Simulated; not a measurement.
# S4As4Ni4, PBEsol +U: a self-consistent calculation at fixed positions

Program: an electronic-structure code (development build), plane waves with its own PAW datasets. The cell is strained, with displaced atoms. It was generated, and needn't be a real material.

## Input

Lengths are in Å, energies in eV and positions fractional. Keys for the starting density, mixing and convergence are left out.

```yaml
crystal:
  lattice:
    - [5.567813, -0.005809, -0.002985]
    - [-0.005809, 5.640173, 0.011533]
    - [-0.002985, 0.011533, 5.580434]
  atoms:
    - { symbol: S, position: [0.63076, 0.640342, 0.645459], spin: 0.0 }
    - { symbol: S, position: [0.862577, 0.36072, 0.144042], spin: 0.0 }
    - { symbol: S, position: [0.132774, 0.866748, 0.3339], spin: 0.0 }
    - { symbol: S, position: [0.360163, 0.138292, 0.848872], spin: 0.0 }
    - { symbol: As, position: [0.414249, 0.416771, 0.440314], spin: 0.0 }
    - { symbol: As, position: [0.089724, 0.578365, 0.892072], spin: 0.0 }
    - { symbol: As, position: [0.904257, 0.094067, 0.586654], spin: 0.0 }
    - { symbol: As, position: [0.601252, 0.9063, 0.078042], spin: 0.0 }
    - { symbol: Ni, position: [0.987141, 0.004431, 0.011602], spin: 2.0 }
    - { symbol: Ni, position: [0.492416, 0.028808, 0.484078], spin: -2.0 }
    - { symbol: Ni, position: [0.472919, 0.530063, 0.994733], spin: 2.0 }
    - { symbol: Ni, position: [0.97836, 0.489307, 0.508553], spin: -2.0 }
kpoints:
  mp_grid: { grid: [3, 3, 3], shift: [0.5, 0.5, 0.0] }
magnetization:
  spin_polarized: true
scf:
  occupations: { method: methfessel_paxton, width: 0.0333 }
  lower_state_search: "off"
hamiltonian:
  pseudopotentials: { kind: paw }
  xc: pbesol
  hubbard:
    projectors: all-electron-ortho-atomic
    sites: [{ species: Ni, l: d, u_eff: 1.9 }]
basis:
  ecutwfc: 420
```

## Result

- Free energy: -46010.6107 eV per cell, -3834.2176 eV per atom (its zero depends on the PAW datasets)
- Energy extrapolated to zero smearing: -46010.6107 eV per cell
- Valence electrons: 156
- k-points at the start of the run: 14
- Spin: collinear
- Total spin moment of the cell: about 0.2 μB

Electrons near each atom are the smooth valence density's integral over a sphere (radii in Å: S 1.32, As 1.40, Ni 1.38). The spheres may overlap, only waves up to 11 Å⁻¹ are summed, and the values aren't ionic charges. The spin moments are the program's own, from other spheres that don't overlap.

| Atom | Electrons | Spin moment, μB |
|---|---|---|
| S 1 | 5.68 | 0.00 |
| S 2 | 5.50 | 0.01 |
| S 3 | 5.52 | 0.00 |
| S 4 | 5.48 | 0.00 |
| As 5 | 14.37 | 0.00 |
| As 6 | 14.29 | 0.00 |
| As 7 | 14.16 | 0.00 |
| As 8 | 14.28 | 0.00 |
| Ni 9 | 18.25 | 0.01 |
| Ni 10 | 18.09 | 0.02 |
| Ni 11 | 18.09 | 0.08 |
| Ni 12 | 18.17 | 0.02 |

Long-wave Fourier components of the smooth valence density, as the integral over the cell of the density times exp(-iG·r), in electrons:

| h k l | d, Å | Re | Im |
|---|---|---|---|
| 0 1 0 | 5.640 | -0.88 | -1.89 |
| 0 0 1 | 5.580 | -1.16 | 2.36 |
| 1 0 0 | 5.568 | 0.15 | 1.36 |
| 0 1 1 | 3.975 | 2.93 | 14.3 |
| 1 -1 0 | 3.966 | -0.01 | 18.3 |
| 0 1 -1 | 3.959 | 1.63 | 27.1 |
| 1 1 0 | 3.958 | 0.53 | 13.2 |
| 1 0 -1 | 3.944 | -0.46 | -13.8 |
| 1 0 1 | 3.939 | 2.62 | 10.4 |
| 1 -1 -1 | 3.239 | 29.0 | 12.7 |
| 1 1 1 | 3.232 | 24.7 | 0.23 |
| 1 -1 1 | 3.227 | 26.1 | 9.61 |
| 1 1 -1 | 3.225 | 28.1 | 0.49 |
| 0 2 0 | 2.820 | 66.9 | -8.25 |

This state isn't known to be the ground state.
